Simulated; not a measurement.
# SrPt3Al2, PBE: a self-consistent calculation at fixed positions

Program: an electronic-structure code (development build), plane waves with its own PAW datasets. The cell is strained, with displaced atoms. It was generated, and needn't be a real material.

## Input

Lengths are in Å, energies in eV and positions fractional. Keys for the starting density, mixing and convergence are left out.

```yaml
crystal:
  lattice:
    - [5.658091, 0.010679, -0.010007]
    - [-2.819797, 4.887681, -0.080786]
    - [-0.006881, -0.068116, 3.916914]
  atoms:
    - { symbol: Sr, position: [0.989465, 0.985629, 0.987545] }
    - { symbol: Pt, position: [0.512448, 0.998296, 0.501676] }
    - { symbol: Pt, position: [0.504601, 0.502683, 0.50154] }
    - { symbol: Pt, position: [0.987948, 0.486831, 0.51772] }
    - { symbol: Al, position: [0.666192, 0.343217, 0.989371] }
    - { symbol: Al, position: [0.321683, 0.663893, 0.9842] }
kpoints:
  mp_grid: { grid: [4, 4, 5], shift: [0.5, 0.5, 0.0] }
magnetization:
  spin_polarized: false
scf:
  occupations: { method: fermi_dirac }
  lower_state_search: "off"
hamiltonian:
  pseudopotentials: { kind: paw }
  xc: pbe
basis:
  ecutwfc: 420
```

## Result

- Free energy: -42194.1671 eV per cell, -7032.3612 eV per atom (its zero depends on the PAW datasets)
- Energy extrapolated to zero smearing: -42194.1362 eV per cell
- Valence electrons: 70
- k-points at the start of the run: 40
- Spin: not polarised

Electrons near each atom are the smooth valence density's integral over a sphere (radii in Å: Sr 1.40, Pt 1.40, Al 1.40). The spheres may overlap, only waves up to 11 Å⁻¹ are summed, and the values aren't ionic charges.

| Atom | Electrons |
|---|---|
| Sr 1 | 8.09 |
| Pt 2 | 17.13 |
| Pt 3 | 17.15 |
| Pt 4 | 17.17 |
| Al 5 | 2.62 |
| Al 6 | 2.54 |

Long-wave Fourier components of the smooth valence density, as its integral over the cell times exp(-iG·r), in electrons:

| h k l | d, Å | Re | Im |
|---|---|---|---|
| 1 0 0 | 4.905 | -9.21 | 3.13 |
| 0 1 0 | 4.891 | -9.37 | -0.13 |
| 1 -1 0 | 4.890 | -9.21 | 0.97 |
| 0 0 1 | 3.915 | -31.4 | 2.46 |
| 0 1 -1 | 3.110 | 15.2 | 2.00 |
| 1 0 -1 | 3.091 | 15.5 | -3.08 |
| 1 -1 1 | 3.078 | 15.1 | -2.02 |
| 1 -1 -1 | 3.035 | 15.0 | -0.12 |
| 1 0 1 | 3.030 | 15.0 | -0.37 |
| 0 1 1 | 3.006 | 14.8 | 0.10 |
| 1 1 0 | 2.829 | -5.26 | -0.73 |
| 2 -1 0 | 2.829 | -5.46 | -1.71 |
| 1 -2 0 | 2.821 | -5.35 | -0.34 |
| 2 0 0 | 2.453 | 29.1 | -0.10 |

This state isn't known to be the ground state.
